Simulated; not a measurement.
# Bi2O4ClGd, r2SCAN: a self-consistent calculation at fixed positions

Program: an electronic-structure code (development build), plane waves with its own PAW datasets. The cell is a slab in vacuum. It was generated, and needn't be a real material.

## Input

Lengths are in Å, energies in eV and positions fractional. Keys for the starting density, mixing and convergence are left out.

```yaml
crystal:
  lattice:
    - [3.928678, 0.0, 0.0]
    - [0.388662, 10.019371, 0.0]
    - [0.0, 0.0, 19.7385432]
  atoms:
    - { symbol: Bi, position: [0.492694, 0.300496, 0.44692773] }
    - { symbol: Bi, position: [0.420519, 0.801674, 0.52235447] }
    - { symbol: O, position: [0.482535, 0.257876, 0.5371297] }
    - { symbol: O, position: [0.002725, 0.191755, 0.45697202] }
    - { symbol: O, position: [0.507469, 0.835017, 0.43062955] }
    - { symbol: O, position: [0.96723, 0.945462, 0.51965664] }
    - { symbol: Cl, position: [0.908935, 0.575899, 0.48514027] }
    - { symbol: Gd, position: [0.992366, 0.135327, 0.56937045], spin: 7.0 }
kpoints:
  mp_grid: { grid: [5, 2, 1], shift: [0.0, 0.5, 0.0] }
magnetization:
  spin_polarized: true
scf:
  occupations: { method: fermi_dirac }
hamiltonian:
  pseudopotentials: { kind: paw }
  xc: r2scan
efield:
  axis: 3
  dipole_correction: true
basis:
  ecutwfc: 500
```

## Result

- Free energy: -37524.6802 eV per cell, -4690.5850 eV per atom (its zero depends on the PAW datasets)
- Energy extrapolated to zero smearing: -37524.6379 eV per cell
- Valence electrons: 79
- k-points at the start of the run: 5
- Spin: collinear
- Total spin moment of the cell: about 7.0 μB

Electrons near each atom are the smooth valence density's integral over a sphere (radii in Å: Bi 1.40, O 0.95, Cl 1.28, Gd 1.40). The spheres may overlap, only waves up to 11 Å⁻¹ are summed, and the values aren't ionic charges. The spin moments are the program's own, from other spheres that don't overlap.

| Atom | Electrons | Spin moment, μB |
|---|---|---|
| Bi 1 | 13.03 | 0.00 |
| Bi 2 | 12.96 | 0.00 |
| O 3 | 5.86 | -0.01 |
| O 4 | 5.65 | -0.01 |
| O 5 | 5.58 | -0.21 |
| O 6 | 5.61 | -0.05 |
| Cl 7 | 6.16 | -0.01 |
| Gd 8 | 15.76 | 6.81 |

Long-wave Fourier components of the smooth valence density, as its integral over the cell times exp(-iG·r), in electrons:

| h k l | d, Å | Re | Im |
|---|---|---|---|
| 0 0 1 | 19.738 | -74.3 | 1.88 |
| 0 1 0 | 10.019 | 15.7 | -13.5 |
| 0 0 2 | 9.869 | 61.5 | -3.21 |
| 0 1 1 | 8.934 | -13.0 | 17.6 |
| 0 1 -1 | 8.934 | -15.7 | 6.15 |
| 0 1 2 | 7.031 | 8.88 | -17.6 |
| 0 1 -2 | 7.031 | 12.6 | 2.82 |
| 0 0 3 | 6.580 | -43.7 | 3.82 |
| 0 1 3 | 5.500 | -4.79 | 14.0 |
| 0 1 -3 | 5.500 | -7.02 | -11.4 |
| 0 2 0 | 5.010 | -24.6 | 0.36 |
| 0 0 4 | 4.935 | 24.6 | -3.87 |
| 0 2 1 | 4.856 | 30.2 | 1.21 |
| 0 2 -1 | 4.856 | 16.0 | -2.91 |

This state isn't known to be the ground state.
